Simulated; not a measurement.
# Rh4Ce4Ge4, PBE: a self-consistent calculation at fixed positions

Program: an electronic-structure code (development build), plane waves with its own PAW datasets. The cell is strained, with displaced atoms. It was generated, and needn't be a real material.

## Input

Lengths are in Å, energies in eV and positions fractional. Keys for the starting density, mixing and convergence are left out.

```yaml
crystal:
  lattice:
    - [7.576218, 0.006931, -0.018104]
    - [0.004167, 4.553349, 0.003816]
    - [-0.017353, 0.006084, 7.277733]
  atoms:
    - { symbol: Rh, position: [0.630255, 0.233425, 0.42825] }
    - { symbol: Rh, position: [0.868145, 0.742029, 0.941945] }
    - { symbol: Rh, position: [0.136545, 0.256624, 0.054696] }
    - { symbol: Rh, position: [0.366818, 0.755269, 0.574878] }
    - { symbol: Ce, position: [0.988129, 0.233945, 0.673081] }
    - { symbol: Ce, position: [0.528293, 0.763508, 0.184678] }
    - { symbol: Ce, position: [0.481999, 0.247274, 0.843434] }
    - { symbol: Ce, position: [0.026059, 0.772874, 0.332347] }
    - { symbol: Ge, position: [0.303329, 0.24796, 0.406933] }
    - { symbol: Ge, position: [0.195489, 0.780177, 0.899655] }
    - { symbol: Ge, position: [0.796605, 0.270686, 0.106779] }
    - { symbol: Ge, position: [0.693898, 0.737162, 0.608923] }
kpoints:
  mp_grid: { grid: [3, 4, 3], shift: [0.5, 0.5, 0.5] }
magnetization:
  spin_polarized: false
scf:
  occupations: { method: fermi_dirac }
  lower_state_search: "off"
hamiltonian:
  pseudopotentials: { kind: paw }
  xc: pbe
basis:
  ecutwfc: 420
```

## Result

- Free energy: -69103.9123 eV per cell, -5758.6594 eV per atom (its zero depends on the PAW datasets)
- Energy extrapolated to zero smearing: -69103.5079 eV per cell
- Valence electrons: 172
- k-points at the start of the run: 18
- Spin: not polarised

Electrons near each atom are the smooth valence density's integral over a sphere (radii in Å: Rh 1.40, Ce 1.40, Ge 1.40). The spheres may overlap, only waves up to 11 Å⁻¹ are summed, and the values aren't ionic charges.

| Atom | Electrons |
|---|---|
| Rh 1 | 16.28 |
| Rh 2 | 16.24 |
| Rh 3 | 16.25 |
| Rh 4 | 16.27 |
| Ce 5 | 9.39 |
| Ce 6 | 9.42 |
| Ce 7 | 9.38 |
| Ce 8 | 9.38 |
| Ge 9 | 13.07 |
| Ge 10 | 13.12 |
| Ge 11 | 13.07 |
| Ge 12 | 13.02 |

Long-wave Fourier components of the smooth valence density, as its integral over the cell times exp(-iG·r), in electrons:

| h k l | d, Å | Re | Im |
|---|---|---|---|
| 1 0 0 | 7.576 | -0.96 | -0.63 |
| 0 0 1 | 7.278 | 1.03 | 0.53 |
| 1 0 -1 | 5.261 | 29.4 | -0.07 |
| 1 0 1 | 5.236 | 35.1 | 1.66 |
| 0 1 0 | 4.553 | 3.20 | -0.17 |
| 1 1 0 | 3.906 | -1.24 | -3.04 |
| 1 -1 0 | 3.900 | 0.24 | -4.43 |
| 0 1 1 | 3.863 | -25.7 | -0.01 |
| 0 1 -1 | 3.857 | 21.7 | -0.77 |
| 2 0 0 | 3.788 | -15.1 | -3.04 |
| 0 0 2 | 3.639 | 32.6 | 0.65 |
| 1 1 -1 | 3.443 | -6.43 | -1.30 |
| 1 -1 -1 | 3.443 | 2.39 | -5.80 |
| 1 1 1 | 3.440 | 0.40 | -1.06 |

This state isn't known to be the ground state.
